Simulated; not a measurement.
# CmAs, PBE: a self-consistent calculation at fixed positions

Program: an electronic-structure code (development build), plane waves with its own PAW datasets. The cell is strained, with displaced atoms. It was generated, and needn't be a real material.

## Input

Lengths are in Å, energies in eV and positions fractional. Keys for the starting density, mixing and convergence are left out.

```yaml
crystal:
  lattice:
    - [0.107637, 2.892128, 2.948781]
    - [3.005765, 0.004197, 3.05222]
    - [3.027514, 3.017316, -0.017552]
  atoms:
    - { symbol: Cm, position: [0.514038, 0.457421, 0.419862] }
    - { symbol: As, position: [0.947897, 0.029562, 0.999486] }
kpoints:
  mp_grid: { grid: [5, 5, 5], shift: [0.5, 0.0, 0.5] }
magnetization:
  spin_polarized: false
scf:
  occupations: { method: fermi_dirac }
  lower_state_search: "off"
hamiltonian:
  pseudopotentials: { kind: paw }
  xc: pbe
basis:
  ecutwfc: 420
```

## Result

- Free energy: -21047.8442 eV per cell, -10523.9221 eV per atom (its zero depends on the PAW datasets)
- Energy extrapolated to zero smearing: -21047.5051 eV per cell
- Valence electrons: 33
- k-points at the start of the run: 63
- Spin: not polarised

Electrons near each atom are the smooth valence density's integral over a sphere (radii in Å: Cm 1.40, As 1.40). The spheres may overlap, only waves up to 11 Å⁻¹ are summed, and the values aren't ionic charges.

| Atom | Electrons |
|---|---|
| Cm 1 | 15.51 |
| As 2 | 14.26 |

Long-wave Fourier components of the smooth valence density, as its integral over the cell times exp(-iG·r), in electrons:

| h k l | d, Å | Re | Im |
|---|---|---|---|
| 0 0 1 | 3.498 | 1.43 | -5.35 |
| 1 1 1 | 3.470 | 2.43 | -5.39 |
| 0 1 0 | 3.461 | 0.27 | -4.98 |
| 1 0 0 | 3.305 | -0.33 | 4.42 |
| 1 1 0 | 3.006 | 19.5 | 3.14 |
| 0 1 1 | 2.960 | 16.6 | 4.72 |
| 1 0 1 | 2.949 | 18.1 | 7.03 |
| 0 1 -1 | 2.150 | 13.6 | -2.90 |
| 1 2 1 | 2.142 | 11.2 | 4.71 |
| 1 1 2 | 2.137 | 9.80 | 6.82 |
| 1 0 -1 | 2.078 | 11.9 | -0.92 |
| 2 1 1 | 2.063 | 11.4 | 6.61 |
| 1 -1 0 | 2.044 | 11.7 | 1.57 |
| 1 2 0 | 1.836 | 2.28 | -2.35 |

This state isn't known to be the ground state.
